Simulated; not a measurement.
# O8Cu4Al4, PBE: a self-consistent calculation at fixed positions

Program: an electronic-structure code (development build), plane waves with its own PAW datasets. The cell is a known structure type with other elements put in, then strained and with its atoms displaced. It was generated, and needn't be a real material.

## Input

Lengths are in Å, energies in eV and positions fractional. Keys for the starting density, mixing and convergence are left out.

```yaml
crystal:
  lattice:
    - [5.258538, 0.008201, 0.017612]
    - [0.010541, 6.752718, 0.010385]
    - [0.017432, 0.007997, 5.228358]
  atoms:
    - { symbol: O, position: [0.134102, 0.6788, 0.427819] }
    - { symbol: O, position: [0.860842, 0.314089, 0.949904] }
    - { symbol: O, position: [0.372788, 0.179324, 0.93267] }
    - { symbol: O, position: [0.621497, 0.828738, 0.433626] }
    - { symbol: O, position: [0.023218, 0.070647, 0.323827] }
    - { symbol: O, position: [0.977901, 0.922513, 0.823687] }
    - { symbol: O, position: [0.455218, 0.569248, 0.856368] }
    - { symbol: O, position: [0.514939, 0.435629, 0.319354] }
    - { symbol: Cu, position: [0.048809, 0.641282, 0.996489] }
    - { symbol: Cu, position: [0.961519, 0.383369, 0.499771] }
    - { symbol: Cu, position: [0.466235, 0.119282, 0.501489] }
    - { symbol: Cu, position: [0.553581, 0.854442, 0.98523] }
    - { symbol: Al, position: [0.033076, 0.13365, 0.012441] }
    - { symbol: Al, position: [0.954856, 0.875095, 0.500742] }
    - { symbol: Al, position: [0.44192, 0.620058, 0.494002] }
    - { symbol: Al, position: [0.557509, 0.387127, 0.994898] }
kpoints:
  mp_grid: { grid: [4, 3, 4], shift: [0.5, 0.0, 0.5] }
magnetization:
  spin_polarized: false
scf:
  occupations: { method: fermi_dirac }
  lower_state_search: "off"
hamiltonian:
  pseudopotentials: { kind: paw }
  xc: pbe
basis:
  ecutwfc: 420
```

## Result

- Free energy: -33196.1702 eV per cell, -2074.7606 eV per atom (its zero depends on the PAW datasets)
- Energy extrapolated to zero smearing: -33196.1426 eV per cell
- Valence electrons: 136
- k-points at the start of the run: 24
- Spin: not polarised

Electrons near each atom are the smooth valence density's integral over a sphere (radii in Å: O 0.95, Cu 1.40, Al 1.40). The spheres may overlap, only waves up to 11 Å⁻¹ are summed, and the values aren't ionic charges.

| Atom | Electrons |
|---|---|
| O 1 | 5.87 |
| O 2 | 5.93 |
| O 3 | 5.75 |
| O 4 | 5.79 |
| O 5 | 5.88 |
| O 6 | 5.82 |
| O 7 | 5.89 |
| O 8 | 5.89 |
| Cu 9 | 18.20 |
| Cu 10 | 18.09 |
| Cu 11 | 18.13 |
| Cu 12 | 18.16 |
| Al 13 | 5.33 |
| Al 14 | 5.16 |
| Al 15 | 5.06 |
| Al 16 | 5.91 |

Long-wave Fourier components of the smooth valence density, as the integral over the cell of the density times exp(-iG·r), in electrons:

| h k l | d, Å | Re | Im |
|---|---|---|---|
| 0 1 0 | 6.753 | -0.54 | 3.98 |
| 1 0 0 | 5.258 | -0.37 | 0.01 |
| 0 0 1 | 5.228 | 1.36 | 0.60 |
| 1 1 0 | 4.155 | -26.3 | 2.28 |
| 1 -1 0 | 4.143 | -27.7 | 1.85 |
| 0 1 1 | 4.140 | -3.24 | 32.9 |
| 0 1 -1 | 4.128 | 0.42 | 29.6 |
| 1 0 1 | 3.720 | -0.47 | -0.59 |
| 1 0 -1 | 3.695 | -0.32 | 1.28 |
| 0 2 0 | 3.376 | -4.09 | -0.16 |
| 1 1 1 | 3.264 | 4.01 | 3.83 |
| 1 -1 1 | 3.252 | 5.05 | 5.38 |
| 1 1 -1 | 3.242 | 5.40 | 8.17 |
| 1 -1 -1 | 3.242 | 5.23 | 7.71 |

This state isn't known to be the ground state.
